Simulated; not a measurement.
# Pt2I2Bi, a composed functional: a self-consistent calculation at fixed positions

Program: an electronic-structure code (development build), plane waves with its own PAW datasets. The cell is a crystal's, with a point defect. It was generated, and needn't be a real material.

## Input

Lengths are in Å, energies in eV and positions fractional. Keys for the starting density, mixing and convergence are left out.

```yaml
crystal:
  lattice:
    - [-0.008899, 4.604086, 0.011399]
    - [4.56628, -0.008899, -0.044645]
    - [2.349979, 2.279392, -7.117506]
  atoms:
    - { symbol: Pt, position: [0.238392, 0.713242, 0.540237] }
    - { symbol: I, position: [0.741622, 0.263626, 0.490537] }
    - { symbol: Pt, position: [0.362279, 0.340007, 0.310548] }
    - { symbol: I, position: [0.697554, 0.673289, 0.673534] }
    - { symbol: Bi, position: [0.989648, 0.977165, 0.007038] }
kpoints:
  mp_grid: { grid: [3, 3, 2], shift: [0, 0, 0] }
magnetization:
  spin_polarized: false
scf:
  occupations: { method: gaussian, width: 0.0617 }
hamiltonian:
  pseudopotentials: { kind: paw }
  xc:
    exchange: pbe
    correlation: pbe
    exx: { coeff: 0.491, omega: 0.222 }
basis:
  ecutwfc: 420
```

## Result

The hybrid ran on the mesh above. Its free energy and density were then corrected to a 4×4×3 mesh, by adding the change that a PBE run showed between the two meshes.

- Free energy: -52495.0393 eV per cell, -10499.0079 eV per atom (its zero depends on the PAW datasets)
- Valence electrons: 85
- k-points at the start of the run: 10
- Spin: not polarised

Electrons near each atom are the smooth valence density's integral over a sphere (radii in Å: Pt 1.40, I 1.40, Bi 1.40). The spheres may overlap, only waves up to 11 Å⁻¹ are summed, and the values aren't ionic charges.

| Atom | Electrons |
|---|---|
| Pt 1 | 17.20 |
| I 2 | 15.26 |
| Pt 3 | 16.95 |
| I 4 | 15.39 |
| Bi 5 | 12.51 |

Long-wave Fourier components of the smooth valence density, as its integral over the cell times exp(-iG·r), in electrons:

| h k l | d, Å | Re | Im |
|---|---|---|---|
| 0 0 1 | 7.100 | -31.0 | 0.83 |
| 1 0 0 | 4.386 | -2.34 | 0.77 |
| 1 0 1 | 4.373 | -0.83 | 4.66 |
| 0 1 1 | 4.372 | -5.02 | 0.68 |
| 0 1 0 | 4.322 | -7.24 | 1.94 |
| 0 0 2 | 3.550 | 15.8 | -6.27 |
| 0 1 2 | 3.319 | 34.4 | 2.49 |
| 1 0 -1 | 3.308 | 26.5 | -3.98 |
| 1 0 2 | 3.292 | 23.9 | -2.16 |
| 0 1 -1 | 3.254 | 37.6 | -0.24 |
| 1 -1 0 | 3.248 | 8.30 | -3.58 |
| 1 1 1 | 3.236 | 7.80 | -3.45 |
| 1 -1 -1 | 2.974 | 19.8 | 4.10 |
| 1 1 2 | 2.956 | 21.1 | -0.33 |

This state isn't known to be the ground state.
